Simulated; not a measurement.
# Pt3Sc, PBEsol: a self-consistent calculation at fixed positions

Program: an electronic-structure code (development build), plane waves with its own PAW datasets. The cell is a crystal's, with a point defect. It was generated, and needn't be a real material.

## Input

Lengths are in Å, energies in eV and positions fractional. Keys for the starting density, mixing and convergence are left out.

```yaml
crystal:
  lattice:
    - [3.917628, 0.078842, -0.036541]
    - [0.078842, 4.017615, -0.036371]
    - [-0.036541, -0.036371, 4.061078]
  atoms:
    - { symbol: Pt, position: [0.978568, 0.99337, 0.995718] }
    - { symbol: Pt, position: [0.999223, 0.502132, 0.503744] }
    - { symbol: Sc, position: [0.522581, 0.994066, 0.500062] }
    - { symbol: Pt, position: [0.497054, 0.498653, 0.010213] }
kpoints:
  mp_grid: { grid: [5, 5, 5], shift: [0.0, 0.5, 0.5] }
magnetization:
  spin_polarized: false
scf:
  occupations: { method: fermi_dirac, width: 0.0712 }
  lower_state_search: "off"
hamiltonian:
  pseudopotentials: { kind: paw }
  xc: pbesol
basis:
  ecutwfc: 420
```

## Result

- Free energy: -39266.9029 eV per cell, -9816.7257 eV per atom (its zero depends on the PAW datasets)
- Energy extrapolated to zero smearing: -39266.8793 eV per cell
- Valence electrons: 65
- k-points at the start of the run: 63
- Spin: not polarised

Electrons near each atom are the smooth valence density's integral over a sphere (radii in Å: Pt 1.40, Sc 1.40). The spheres may overlap, only waves up to 11 Å⁻¹ are summed, and the values aren't ionic charges.

| Atom | Electrons |
|---|---|
| Pt 1 | 17.07 |
| Pt 2 | 17.06 |
| Sc 3 | 9.84 |
| Pt 4 | 17.06 |

Long-wave Fourier components of the smooth valence density, as its integral over the cell times exp(-iG·r), in electrons:

| h k l | d, Å | Re | Im |
|---|---|---|---|
| 0 0 1 | 4.060 | 5.61 | -0.18 |
| 0 1 0 | 4.015 | -5.62 | 0.92 |
| 1 0 0 | 3.915 | 5.49 | 2.71 |
| 0 1 -1 | 2.880 | 4.37 | -0.74 |
| 1 1 0 | 2.860 | 4.16 | 2.84 |
| 1 0 -1 | 2.844 | -4.35 | -0.91 |
| 0 1 1 | 2.830 | 4.25 | 0.67 |
| 1 0 1 | 2.793 | -4.37 | 1.43 |
| 1 -1 0 | 2.749 | 4.16 | 1.91 |
| 1 1 -1 | 2.367 | 29.5 | 1.58 |
| 1 1 1 | 2.311 | 28.5 | 0.55 |
| 1 -1 -1 | 2.277 | 28.0 | 0.58 |
| 1 -1 1 | 2.276 | 28.0 | -0.37 |
| 0 0 2 | 2.030 | 23.6 | -0.79 |

This state isn't known to be the ground state.
